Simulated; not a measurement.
# Be4O4, r2SCAN: a self-consistent calculation at fixed positions

Program: an electronic-structure code (development build), plane waves with its own PAW datasets. The cell is a slab in vacuum. It was generated, and needn't be a real material.

## Input

Lengths are in Å, energies in eV and positions fractional. Keys for the starting density, mixing and convergence are left out.

```yaml
crystal:
  lattice:
    - [5.093816, 0.0, 0.0]
    - [-0.703647, 2.571705, 0.0]
    - [0.0, 0.0, 20.09038367]
  atoms:
    - { symbol: Be, position: [0.138793, 0.106174, 0.46260126] }
    - { symbol: Be, position: [0.354869, 0.71666, 0.56279789] }
    - { symbol: Be, position: [0.653982, 0.353899, 0.47992065] }
    - { symbol: Be, position: [0.880374, 0.937404, 0.57691201] }
    - { symbol: O, position: [0.424042, 0.263566, 0.42308799] }
    - { symbol: O, position: [0.643285, 0.84268, 0.52153027] }
    - { symbol: O, position: [0.976956, 0.533536, 0.44053472] }
    - { symbol: O, position: [0.164114, 0.10949, 0.53965153] }
kpoints:
  mp_grid: { grid: [4, 7, 1], shift: [0.5, 0.0, 0.0] }
magnetization:
  spin_polarized: false
scf:
  occupations: { method: gaussian, width: 0.1165 }
  lower_state_search: "off"
hamiltonian:
  pseudopotentials: { kind: paw }
  xc: r2scan
efield:
  axis: 3
  dipole_correction: true
basis:
  ecutwfc: 500
```

## Result

- Free energy: -2650.5218 eV per cell, -331.3152 eV per atom (its zero depends on the PAW datasets)
- Energy extrapolated to zero smearing: -2650.5090 eV per cell
- Valence electrons: 32
- k-points at the start of the run: 14
- Spin: not polarised

Electrons near each atom are the smooth valence density's integral over a sphere (radii in Å: Be 1.31, O 0.95). The spheres may overlap, only waves up to 11 Å⁻¹ are summed, and the values aren't ionic charges.

| Atom | Electrons |
|---|---|
| Be 1 | 5.12 |
| Be 2 | 3.26 |
| Be 3 | 4.73 |
| Be 4 | 3.14 |
| O 5 | 5.55 |
| O 6 | 5.99 |
| O 7 | 5.77 |
| O 8 | 5.95 |

Long-wave Fourier components of the smooth valence density, as its integral over the cell times exp(-iG·r), in electrons:

| h k l | d, Å | Re | Im |
|---|---|---|---|
| 0 0 1 | 20.090 | -29.8 | -1.85 |
| 0 0 2 | 10.045 | 23.8 | 3.20 |
| 0 0 3 | 6.697 | -15.7 | -3.55 |
| 0 0 4 | 5.023 | 7.44 | 2.54 |
| 1 0 0 | 4.913 | 0.35 | -2.04 |
| 1 0 1 | 4.773 | -0.86 | 2.26 |
| 1 0 -1 | 4.773 | 0.07 | 1.21 |
| 1 0 2 | 4.414 | 1.14 | -1.57 |
| 1 0 -2 | 4.414 | -0.15 | -0.18 |
| 0 0 5 | 4.018 | -0.54 | -0.21 |
| 1 0 3 | 3.961 | -0.95 | -0.05 |
| 1 0 -3 | 3.961 | -0.12 | -0.72 |
| 1 0 4 | 3.512 | 0.22 | 2.26 |
| 1 0 -4 | 3.512 | 0.52 | 1.27 |

This state isn't known to be the ground state.
